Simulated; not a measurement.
# O6CoReCaSr, r2SCAN: a self-consistent calculation at fixed positions

Program: an electronic-structure code (development build), plane waves with its own PAW datasets. The cell is a crystal's, with a point defect. It was generated, and needn't be a real material.

## Input

Lengths are in Å, energies in eV and positions fractional. Keys for the starting density, mixing and convergence are left out.

```yaml
crystal:
  lattice:
    - [0.020776, 5.510559, 0.123146]
    - [5.652236, 0.020776, -0.047992]
    - [2.870804, 2.677658, -3.890847]
  atoms:
    - { symbol: O, position: [0.257966, 0.272957, 0.98434] }
    - { symbol: O, position: [0.287749, 0.761761, 0.020474] }
    - { symbol: O, position: [0.771537, 0.688306, 0.005606] }
    - { symbol: O, position: [0.7134, 0.194162, 0.995545] }
    - { symbol: Co, position: [0.030254, 0.000518, 0.976892] }
    - { symbol: Re, position: [0.49521, 0.504067, 0.010484] }
    - { symbol: Ca, position: [0.763201, 0.262683, 0.505819] }
    - { symbol: Sr, position: [0.2346, 0.739958, 0.509735] }
    - { symbol: O, position: [0.271615, 0.262817, 0.469175] }
    - { symbol: O, position: [0.775651, 0.787816, 0.463612] }
kpoints:
  mp_grid: { grid: [4, 4, 5], shift: [0.0, 0.5, 0.0] }
magnetization:
  spin_polarized: false
scf:
  occupations: { method: fermi_dirac }
  lower_state_search: "off"
hamiltonian:
  pseudopotentials: { kind: paw }
  xc: r2scan
basis:
  ecutwfc: 500
```

## Result

- Free energy: -24805.7301 eV per cell, -2480.5730 eV per atom (its zero depends on the PAW datasets)
- Energy extrapolated to zero smearing: -24805.6020 eV per cell
- Valence electrons: 88
- k-points at the start of the run: 40
- Spin: not polarised

Electrons near each atom are the smooth valence density's integral over a sphere (radii in Å: O 0.95, Co 1.39, Re 1.40, Ca 1.40, Sr 1.40). The spheres may overlap, only waves up to 11 Å⁻¹ are summed, and the values aren't ionic charges.

| Atom | Electrons |
|---|---|
| O 1 | 5.73 |
| O 2 | 5.81 |
| O 3 | 5.79 |
| O 4 | 5.68 |
| Co 5 | 17.03 |
| Re 6 | 14.71 |
| Ca 7 | 8.34 |
| Sr 8 | 8.05 |
| O 9 | 5.84 |
| O 10 | 5.68 |

Long-wave Fourier components of the smooth valence density, as its integral over the cell times exp(-iG·r), in electrons:

| h k l | d, Å | Re | Im |
|---|---|---|---|
| 0 1 1 | 4.625 | 4.67 | 3.26 |
| 1 0 0 | 4.606 | 2.65 | -2.47 |
| 0 1 0 | 4.549 | 2.88 | -0.49 |
| 1 0 1 | 4.416 | 0.47 | -0.71 |
| 1 1 1 | 3.960 | 20.3 | -1.37 |
| 1 -1 0 | 3.928 | 20.5 | -2.72 |
| 0 0 1 | 3.925 | 21.5 | -0.37 |
| 1 -1 -1 | 2.840 | 19.6 | -1.95 |
| 0 2 1 | 2.826 | 22.6 | -4.74 |
| 1 1 0 | 2.816 | 19.9 | 0.97 |
| 1 1 2 | 2.760 | 18.4 | -2.34 |
| 2 0 1 | 2.753 | 21.0 | -2.35 |
| 1 -1 1 | 2.717 | 19.5 | -2.56 |
| 1 -2 -1 | 2.412 | -2.48 | -1.59 |

This state isn't known to be the ground state.
